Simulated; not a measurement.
# TeNi3Ag6, r2SCAN: a self-consistent calculation at fixed positions

Program: an electronic-structure code (development build), plane waves with its own PAW datasets. The cell is a known structure type with other elements put in, at an estimated volume. It was generated, and needn't be a real material.

## Input

Lengths are in Å, energies in eV and positions fractional. Keys for the starting density, mixing and convergence are left out.

```yaml
crystal:
  lattice:
    - [3.062935, 5.305154, 0.0]
    - [-3.062935, 5.305154, 0.0]
    - [-3.062935, 1.768381, 5.502694]
  atoms:
    - { symbol: Te, position: [0.70847, 0.58306, 0.12551] }
    - { symbol: Ni, position: [0.50655, 0.9869, 0.51975] }
    - { symbol: Ni, position: [0.2144, 0.5712, 0.6432] }
    - { symbol: Ni, position: [0.01272, 0.97456, 0.03806] }
    - { symbol: Ag, position: [0.9143, 0.4711, 0.8535] }
    - { symbol: Ag, position: [0.6146, 0.0608, 0.8535] }
    - { symbol: Ag, position: [0.3246, 0.7611, 0.8535] }
    - { symbol: Ag, position: [0.4383, 0.7511, 0.3359] }
    - { symbol: Ag, position: [0.8106, 0.1024, 0.3359] }
    - { symbol: Ag, position: [0.087, 0.4747, 0.3359] }
kpoints:
  mp_grid: { grid: [4, 4, 3], shift: [0.0, 0.5, 0.5] }
magnetization:
  spin_polarized: false
scf:
  occupations: { method: fermi_dirac }
  lower_state_search: "off"
hamiltonian:
  pseudopotentials: { kind: paw }
  xc: r2scan
basis:
  ecutwfc: 500
```

## Result

- Free energy: -70142.4083 eV per cell, -7014.2408 eV per atom (its zero depends on the PAW datasets)
- Energy extrapolated to zero smearing: -70142.3008 eV per cell
- Valence electrons: 184
- k-points at the start of the run: 24
- Spin: not polarised

Electrons near each atom are the smooth valence density's integral over a sphere (radii in Å: Te 1.40, Ni 1.38, Ag 1.40). The spheres may overlap, only waves up to 11 Å⁻¹ are summed, and the values aren't ionic charges.

| Atom | Electrons |
|---|---|
| Te 1 | 15.17 |
| Ni 2 | 17.69 |
| Ni 3 | 17.70 |
| Ni 4 | 17.77 |
| Ag 5 | 18.37 |
| Ag 6 | 18.37 |
| Ag 7 | 18.37 |
| Ag 8 | 18.37 |
| Ag 9 | 18.37 |
| Ag 10 | 18.37 |

Long-wave Fourier components of the smooth valence density, as its integral over the cell times exp(-iG·r), in electrons:

| h k l | d, Å | Re | Im |
|---|---|---|---|
| 0 0 1 | 5.503 | 3.32 | -1.48 |
| 0 1 1 | 5.051 | -0.47 | 1.06 |
| 1 0 0 | 5.051 | -0.48 | 1.04 |
| 1 1 0 | 5.051 | -0.48 | -1.04 |
| 0 1 0 | 4.463 | 3.90 | 27.3 |
| 1 0 -1 | 4.463 | 3.89 | 27.3 |
| 1 1 1 | 4.463 | 3.89 | -27.3 |
| 1 1 -1 | 3.257 | 33.8 | -7.86 |
| 0 1 2 | 3.257 | 33.8 | 7.85 |
| 1 0 1 | 3.257 | 33.8 | 7.85 |
| 1 -1 -1 | 3.063 | 14.4 | -0.72 |
| 1 2 1 | 3.063 | 14.4 | -0.73 |
| 2 1 0 | 3.063 | 14.4 | 0.73 |
| 0 1 -1 | 2.803 | 5.63 | 5.60 |

This state isn't known to be the ground state.
